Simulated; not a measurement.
# Li2Ti2, HSE06: a self-consistent calculation at fixed positions

Program: an electronic-structure code (development build), plane waves with its own PAW datasets. The cell is a known structure type with other elements put in, at an estimated volume. It was generated, and needn't be a real material.

## Input

Lengths are in Å, energies in eV and positions fractional. Keys for the starting density, mixing and convergence are left out.

```yaml
crystal:
  lattice:
    - [0.0, 3.135915, 3.135915]
    - [3.135915, 0.0, 3.135915]
    - [3.135915, 3.135915, 0.0]
  atoms:
    - { symbol: Li, position: [0.0, 0.0, 0.0], spin: 0.0 }
    - { symbol: Li, position: [0.25, 0.25, 0.25], spin: 0.0 }
    - { symbol: Ti, position: [0.5, 0.5, 0.5], spin: 1.0 }
    - { symbol: Ti, position: [0.75, 0.75, 0.75], spin: -1.0 }
kpoints:
  mp_grid: { grid: [5, 5, 5], shift: [0, 0, 0] }
magnetization:
  spin_polarized: true
scf:
  occupations: { method: fermi_dirac }
hamiltonian:
  pseudopotentials: { kind: paw }
  xc: hse06
basis:
  ecutwfc: 420
```

## Result

- Free energy: -5405.4052 eV per cell, -1351.3513 eV per atom (its zero depends on the PAW datasets)
- Energy extrapolated to zero smearing: -5405.3680 eV per cell
- Valence electrons: 30
- k-points at the start of the run: 10
- Spin: collinear
- Total spin moment of the cell: about -3.9 μB

Electrons near each atom are the smooth valence density's integral over a sphere (radii in Å: Li 1.40, Ti 1.40). The spheres may overlap, only waves up to 11 Å⁻¹ are summed, and the values aren't ionic charges. The spin moments are the program's own, from other spheres that don't overlap.

| Atom | Electrons | Spin moment, μB |
|---|---|---|
| Li 1 | 3.02 | -0.02 |
| Li 2 | 3.02 | -0.02 |
| Ti 3 | 10.87 | -1.44 |
| Ti 4 | 10.87 | -1.44 |

Long-wave Fourier components of the smooth valence density, as its integral over the cell times exp(-iG·r), in electrons:

| h k l | d, Å | Re | Im |
|---|---|---|---|
| 0 1 0 | 3.621 | -6.17 | 6.17 |
| 1 0 0 | 3.621 | -6.17 | 6.17 |
| 0 0 1 | 3.621 | -6.17 | 6.17 |
| 1 1 1 | 3.621 | -6.17 | -6.17 |
| 0 1 -1 | 2.217 | 14.1 | 0.00 |
| 1 0 -1 | 2.217 | 14.1 | 0.00 |
| 1 -1 0 | 2.217 | 14.1 | 0.00 |
| 1 1 2 | 2.217 | 14.1 | 0.00 |
| 1 2 1 | 2.217 | 14.1 | 0.00 |
| 2 1 1 | 2.217 | 14.1 | 0.00 |
| 1 -1 1 | 1.891 | -3.04 | 3.04 |
| 1 -1 -1 | 1.891 | -3.04 | -3.04 |
| 0 1 2 | 1.891 | -3.04 | -3.04 |
| 0 2 1 | 1.891 | -3.04 | -3.04 |

This state isn't known to be the ground state.
